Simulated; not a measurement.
# Si6Ir8Zn2, r2SCAN: a self-consistent calculation at fixed positions

Program: an electronic-structure code (development build), plane waves with its own PAW datasets. The cell is a crystal's, with a point defect. It was generated, and needn't be a real material.

## Input

Lengths are in Å, energies in eV and positions fractional. Keys for the starting density, mixing and convergence are left out.

```yaml
crystal:
  lattice:
    - [3.089062, -0.041247, 0.005858]
    - [-0.341443, 26.149777, -0.040637]
    - [0.0059, -0.004944, 3.170569]
  atoms:
    - { symbol: Si, position: [0.01384, 0.122899, 0.038786] }
    - { symbol: Si, position: [0.088202, 0.877349, 0.006952] }
    - { symbol: Ir, position: [0.015242, 0.304579, 0.027936] }
    - { symbol: Ir, position: [0.903552, 0.698981, 0.002521] }
    - { symbol: Si, position: [0.992771, 0.244018, 0.506759] }
    - { symbol: Si, position: [0.986842, 0.761848, 0.501737] }
    - { symbol: Ir, position: [0.440551, 0.793716, 0.009002] }
    - { symbol: Ir, position: [0.445823, 0.197163, 0.964266] }
    - { symbol: Ir, position: [0.512067, 0.908317, 0.487718] }
    - { symbol: Ir, position: [0.520787, 0.07141, 0.486124] }
    - { symbol: Zn, position: [0.522488, 0.492276, 0.005089] }
    - { symbol: Ir, position: [0.010155, 0.419558, 0.606719] }
    - { symbol: Zn, position: [0.017835, 0.586651, 0.574598] }
    - { symbol: Si, position: [0.529369, 0.618798, 0.95147] }
    - { symbol: Si, position: [0.468247, 0.375612, 0.011677] }
    - { symbol: Ir, position: [0.85834, 0.992627, 0.047107] }
kpoints:
  mp_grid: { grid: [6, 1, 6], shift: [0.0, 0.5, 0.0] }
magnetization:
  spin_polarized: false
scf:
  occupations: { method: fermi_dirac, width: 0.1497 }
  lower_state_search: "off"
hamiltonian:
  pseudopotentials: { kind: paw }
  xc: r2scan
basis:
  ecutwfc: 500
```

## Result

- Free energy: -106073.3623 eV per cell, -6629.5851 eV per atom (its zero depends on the PAW datasets)
- Energy extrapolated to zero smearing: -106072.9834 eV per cell
- Valence electrons: 184
- k-points at the start of the run: 20
- Spin: not polarised

Electrons near each atom are the smooth valence density's integral over a sphere (radii in Å: Si 1.40, Ir 1.40, Zn 1.40). The spheres may overlap, only waves up to 11 Å⁻¹ are summed, and the values aren't ionic charges.

| Atom | Electrons |
|---|---|
| Si 1 | 3.61 |
| Si 2 | 4.29 |
| Ir 3 | 16.32 |
| Ir 4 | 16.16 |
| Si 5 | 4.26 |
| Si 6 | 4.62 |
| Ir 7 | 16.43 |
| Ir 8 | 16.19 |
| Ir 9 | 16.32 |
| Ir 10 | 15.88 |
| Zn 11 | 11.00 |
| Ir 12 | 16.12 |
| Zn 13 | 11.74 |
| Si 14 | 3.84 |
| Si 15 | 4.09 |
| Ir 16 | 15.58 |

Long-wave Fourier components of the smooth valence density, as its integral over the cell times exp(-iG·r), in electrons:

| h k l | d, Å | Re | Im |
|---|---|---|---|
| 0 1 0 | 26.143 | 8.81 | 0.39 |
| 0 2 0 | 13.071 | -0.67 | 7.74 |
| 0 3 0 | 8.714 | 5.83 | -6.47 |
| 0 4 0 | 6.536 | 10.9 | 6.01 |
| 0 5 0 | 5.229 | 3.54 | -4.70 |
| 0 6 0 | 4.357 | -12.9 | 0.20 |
| 0 7 0 | 3.735 | -2.06 | -15.4 |
| 0 8 0 | 3.268 | -29.5 | -0.98 |
| 0 0 1 | 3.171 | 25.6 | 5.26 |
| 0 1 -1 | 3.149 | -5.90 | 12.1 |
| 0 1 1 | 3.146 | -1.74 | -13.3 |
| 1 0 0 | 3.088 | -2.26 | 6.49 |
| 0 2 -1 | 3.083 | -31.5 | -1.49 |
| 0 2 1 | 3.079 | -28.8 | 1.04 |

This state isn't known to be the ground state.
